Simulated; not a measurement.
# Si4P2V10, r2SCAN: a self-consistent calculation at fixed positions

Program: an electronic-structure code (development build), plane waves with its own PAW datasets. The cell is a known structure type with other elements put in, at an estimated volume. It was generated, and needn't be a real material.

## Input

Lengths are in Å, energies in eV and positions fractional. Keys for the starting density, mixing and convergence are left out.

```yaml
crystal:
  lattice:
    - [0.0, 6.0850133, 0.0]
    - [6.0850133, 0.0, 0.0]
    - [3.04250614, 3.04250614, -5.73425321]
  atoms:
    - { symbol: Si, position: [0.875, 0.375, 0.0] }
    - { symbol: Si, position: [0.375, 0.125, 0.0] }
    - { symbol: Si, position: [0.125, 0.625, 0.0] }
    - { symbol: Si, position: [0.625, 0.875, 0.0] }
    - { symbol: P, position: [0.25, 0.25, 0.5] }
    - { symbol: P, position: [0.75, 0.75, 0.5] }
    - { symbol: V, position: [0.0, 0.0, 0.0] }
    - { symbol: V, position: [0.5, 0.5, 0.0] }
    - { symbol: V, position: [0.809, 0.309, 0.72] }
    - { symbol: V, position: [0.309, 0.471, 0.72] }
    - { symbol: V, position: [0.471, 0.971, 0.72] }
    - { symbol: V, position: [0.971, 0.809, 0.72] }
    - { symbol: V, position: [0.691, 0.529, 0.28] }
    - { symbol: V, position: [0.191, 0.691, 0.28] }
    - { symbol: V, position: [0.029, 0.191, 0.28] }
    - { symbol: V, position: [0.529, 0.029, 0.28] }
kpoints:
  mp_grid: { grid: [4, 4, 3], shift: [0.0, 0.0, 0.0] }
magnetization:
  spin_polarized: false
scf:
  occupations: { method: fermi_dirac }
  lower_state_search: "off"
hamiltonian:
  pseudopotentials: { kind: paw }
  xc: r2scan
basis:
  ecutwfc: 500
```

## Result

- Free energy: -33254.4061 eV per cell, -2078.4004 eV per atom (its zero depends on the PAW datasets)
- Energy extrapolated to zero smearing: -33254.2175 eV per cell
- Valence electrons: 156
- k-points at the start of the run: 17
- Spin: not polarised

Electrons near each atom are the smooth valence density's integral over a sphere (radii in Å: Si 1.40, P 1.39, V 1.40). The spheres may overlap, only waves up to 11 Å⁻¹ are summed, and the values aren't ionic charges.

| Atom | Electrons |
|---|---|
| Si 1 | 4.52 |
| Si 2 | 4.52 |
| Si 3 | 4.52 |
| Si 4 | 4.52 |
| P 5 | 4.79 |
| P 6 | 4.79 |
| V 7 | 12.70 |
| V 8 | 12.70 |
| V 9 | 12.41 |
| V 10 | 12.41 |
| V 11 | 12.41 |
| V 12 | 12.41 |
| V 13 | 12.41 |
| V 14 | 12.41 |
| V 15 | 12.41 |
| V 16 | 12.41 |

Long-wave Fourier components of the smooth valence density, as its integral over the cell times exp(-iG·r), in electrons:

| h k l | d, Å | Re | Im |
|---|---|---|---|
| 0 0 1 | 5.734 | 9.75 | 0.00 |
| 1 -1 0 | 4.303 | 2.58 | 0.00 |
| 1 1 1 | 4.303 | 2.57 | 0.00 |
| 1 -1 1 | 3.442 | 14.0 | 0.00 |
| 1 -1 -1 | 3.442 | 14.0 | 0.00 |
| 1 1 0 | 3.442 | 14.0 | 0.00 |
| 1 1 2 | 3.442 | 14.0 | 0.00 |
| 0 2 1 | 3.042 | -14.9 | 0.00 |
| 2 0 1 | 3.042 | -14.9 | 0.00 |
| 0 0 2 | 2.867 | -36.6 | 0.00 |
| 0 2 0 | 2.688 | 18.5 | 0.00 |
| 0 2 2 | 2.688 | 18.5 | 0.00 |
| 2 0 0 | 2.688 | 18.5 | 0.00 |
| 2 0 2 | 2.688 | 18.5 | 0.00 |

This state isn't known to be the ground state.
